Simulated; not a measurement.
# CaF5, PBE: a self-consistent calculation at fixed positions

Program: an electronic-structure code (development build), plane waves with its own PAW datasets. The system is an isolated atom, molecule or cluster in a periodic box.

## Input

Lengths are in Å, energies in eV and positions fractional. Keys for the starting density, mixing and convergence are left out.

```yaml
crystal:
  lattice:
    - [12.698484, 0.0, 0.0]
    - [0.0, 12.485141, 0.0]
    - [0.0, 0.0, 12.317376]
  atoms:
    - { symbol: Ca, position: [0.502172233, 0.514001362, 0.459801782] }
    - { symbol: F, position: [0.621389424, 0.644390603, 0.378179657] }
    - { symbol: F, position: [0.45181433, 0.355609397, 0.360452875] }
    - { symbol: F, position: [0.443059312, 0.540640728, 0.639547125] }
    - { symbol: F, position: [0.349634934, 0.616980041, 0.395049669] }
    - { symbol: F, position: [0.650365066, 0.415684091, 0.530441456] }
kpoints:
  mp_grid: { grid: [1, 1, 1], shift: [0.0, 0.0, 0.0] }
magnetization:
  spin_polarized: true
scf:
  occupations: { method: fermi_dirac }
hamiltonian:
  pseudopotentials: { kind: paw }
  xc: pbe
basis:
  ecutwfc: 420
```

## Result

- Free energy: -5852.1952 eV per cell, -975.3659 eV per atom (its zero depends on the PAW datasets)
- Energy extrapolated to zero smearing: -5851.9827 eV per cell
- Valence electrons: 45
- k-points at the start of the run: 1
- Spin: collinear
- Total spin moment of the cell: about 3.0 μB

Electrons near each atom are the smooth valence density's integral over a sphere (radii in Å: Ca 1.40, F 0.96). The spheres may overlap, only waves up to 11 Å⁻¹ are summed, and the values aren't ionic charges. The spin moments are the program's own, from other spheres that don't overlap.

| Atom | Electrons | Spin moment, μB |
|---|---|---|
| Ca 1 | 8.29 | -0.01 |
| F 2 | 6.42 | 0.59 |
| F 3 | 6.42 | 0.57 |
| F 4 | 6.43 | 0.55 |
| F 5 | 6.41 | 0.60 |
| F 6 | 6.42 | 0.58 |

Long-wave Fourier components of the smooth valence density, as its integral over the cell times exp(-iG·r), in electrons:

| h k l | d, Å | Re | Im |
|---|---|---|---|
| 1 0 0 | 12.698 | -35.5 | 0.42 |
| 0 1 0 | 12.485 | -35.6 | 3.71 |
| 0 0 1 | 12.317 | -35.1 | -10.0 |
| 1 1 0 | 8.903 | 30.2 | -1.90 |
| 1 -1 0 | 8.903 | 26.6 | 1.66 |
| 1 0 1 | 8.841 | 26.5 | 5.62 |
| 1 0 -1 | 8.841 | 28.3 | -9.16 |
| 0 1 1 | 8.768 | 30.1 | 2.66 |
| 0 1 -1 | 8.768 | 26.2 | -7.69 |
| 1 1 1 | 7.215 | -23.8 | 1.67 |
| 1 1 -1 | 7.215 | -25.5 | 3.82 |
| 1 -1 1 | 7.215 | -19.7 | -6.17 |
| 1 -1 -1 | 7.215 | -20.2 | 6.14 |
| 2 0 0 | 6.349 | 14.6 | 1.31 |

This state isn't known to be the ground state.
